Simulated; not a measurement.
# O12Fe2Sr4Mo2, PBE +U: a self-consistent calculation at fixed positions

Program: an electronic-structure code (development build), plane waves with its own PAW datasets. The cell is a known structure type with other elements put in, at an estimated volume. It was generated, and needn't be a real material.

## Input

Lengths are in Å, energies in eV and positions fractional. Keys for the starting density, mixing and convergence are left out.

```yaml
crystal:
  lattice:
    - [0.0, 3.90594956, 3.90594956]
    - [7.81189912, 0.0, 7.81189912]
    - [3.90594956, 3.90594956, 0.0]
  atoms:
    - { symbol: O, position: [0.75, 0.125, 0.25] }
    - { symbol: O, position: [0.75, 0.625, 0.25] }
    - { symbol: O, position: [0.25, 0.375, 0.25] }
    - { symbol: O, position: [0.25, 0.875, 0.25] }
    - { symbol: O, position: [0.25, 0.375, 0.75] }
    - { symbol: O, position: [0.25, 0.875, 0.75] }
    - { symbol: O, position: [0.75, 0.125, 0.75] }
    - { symbol: O, position: [0.75, 0.625, 0.75] }
    - { symbol: O, position: [0.25, 0.125, 0.75] }
    - { symbol: O, position: [0.25, 0.625, 0.75] }
    - { symbol: O, position: [0.75, 0.375, 0.25] }
    - { symbol: O, position: [0.75, 0.875, 0.25] }
    - { symbol: Fe, position: [0.5, 0.25, 0.5] }
    - { symbol: Fe, position: [0.5, 0.75, 0.5] }
    - { symbol: Sr, position: [0.25, 0.125, 0.25] }
    - { symbol: Sr, position: [0.25, 0.625, 0.25] }
    - { symbol: Sr, position: [0.75, 0.375, 0.75] }
    - { symbol: Sr, position: [0.75, 0.875, 0.75] }
    - { symbol: Mo, position: [0.0, 0.0, 0.0] }
    - { symbol: Mo, position: [0.0, 0.5, 0.0] }
kpoints:
  mp_grid: { grid: [4, 2, 4], shift: [0.0, 0.5, 0.0] }
magnetization:
  spin_polarized: true
scf:
  occupations: { method: fermi_dirac }
hamiltonian:
  pseudopotentials: { kind: paw }
  xc: pbe
  hubbard:
    projectors: all-electron-ortho-atomic
    sites: [{ species: Fe, l: d, u_eff: 3.4 }]
basis:
  ecutwfc: 420
```

## Result

- Free energy: -39871.5563 eV per cell, -1993.5778 eV per atom (its zero depends on the PAW datasets)
- Energy extrapolated to zero smearing: -39871.4930 eV per cell
- Valence electrons: 172
- k-points at the start of the run: 16 (the crystal's symmetry wasn't imposed)
- Spin: collinear
- Total spin moment of the cell: about 8.0 μB

Electrons near each atom are the smooth valence density's integral over a sphere (radii in Å: O 0.95, Fe 1.40, Sr 1.40, Mo 1.40). The spheres may overlap, only waves up to 11 Å⁻¹ are summed, and the values aren't ionic charges. The spin moments are the program's own, from other spheres that don't overlap.

| Atom | Electrons | Spin moment, μB |
|---|---|---|
| O 1 | 5.76 | 0.08 |
| O 2 | 5.76 | 0.08 |
| O 3 | 5.76 | 0.08 |
| O 4 | 5.76 | 0.08 |
| O 5 | 5.76 | 0.08 |
| O 6 | 5.76 | 0.08 |
| O 7 | 5.76 | 0.08 |
| O 8 | 5.76 | 0.08 |
| O 9 | 5.76 | 0.08 |
| O 10 | 5.76 | 0.08 |
| O 11 | 5.76 | 0.08 |
| O 12 | 5.76 | 0.08 |
| Fe 13 | 16.37 | 3.71 |
| Fe 14 | 16.37 | 3.71 |
| Sr 15 | 8.06 | 0.00 |
| Sr 16 | 8.06 | 0.00 |
| Sr 17 | 8.06 | 0.00 |
| Sr 18 | 8.06 | 0.00 |
| Mo 19 | 13.58 | -0.30 |
| Mo 20 | 13.58 | -0.30 |

Long-wave Fourier components of the smooth valence density, as its integral over the cell times exp(-iG·r), in electrons:

| h k l | d, Å | Re | Im |
|---|---|---|---|
| 0 2 0 | 4.510 | -6.14 | 0.00 |
| 1 0 0 | 4.510 | -6.14 | 0.00 |
| 0 0 1 | 4.510 | -6.14 | 0.00 |
| 1 2 1 | 4.510 | -6.14 | 0.00 |
| 1 2 0 | 3.906 | 40.5 | 0.00 |
| 0 2 1 | 3.906 | 40.5 | 0.00 |
| 1 0 1 | 3.906 | 40.5 | 0.00 |
| 0 2 -1 | 2.762 | 34.8 | 0.00 |
| 1 0 -1 | 2.762 | 34.8 | 0.00 |
| 1 4 1 | 2.762 | 34.8 | 0.00 |
| 1 -2 0 | 2.762 | 34.8 | 0.00 |
| 2 2 1 | 2.762 | 34.8 | 0.00 |
| 1 2 2 | 2.762 | 34.8 | 0.00 |
| 1 4 0 | 2.355 | -7.94 | 0.00 |

This state isn't known to be the ground state.
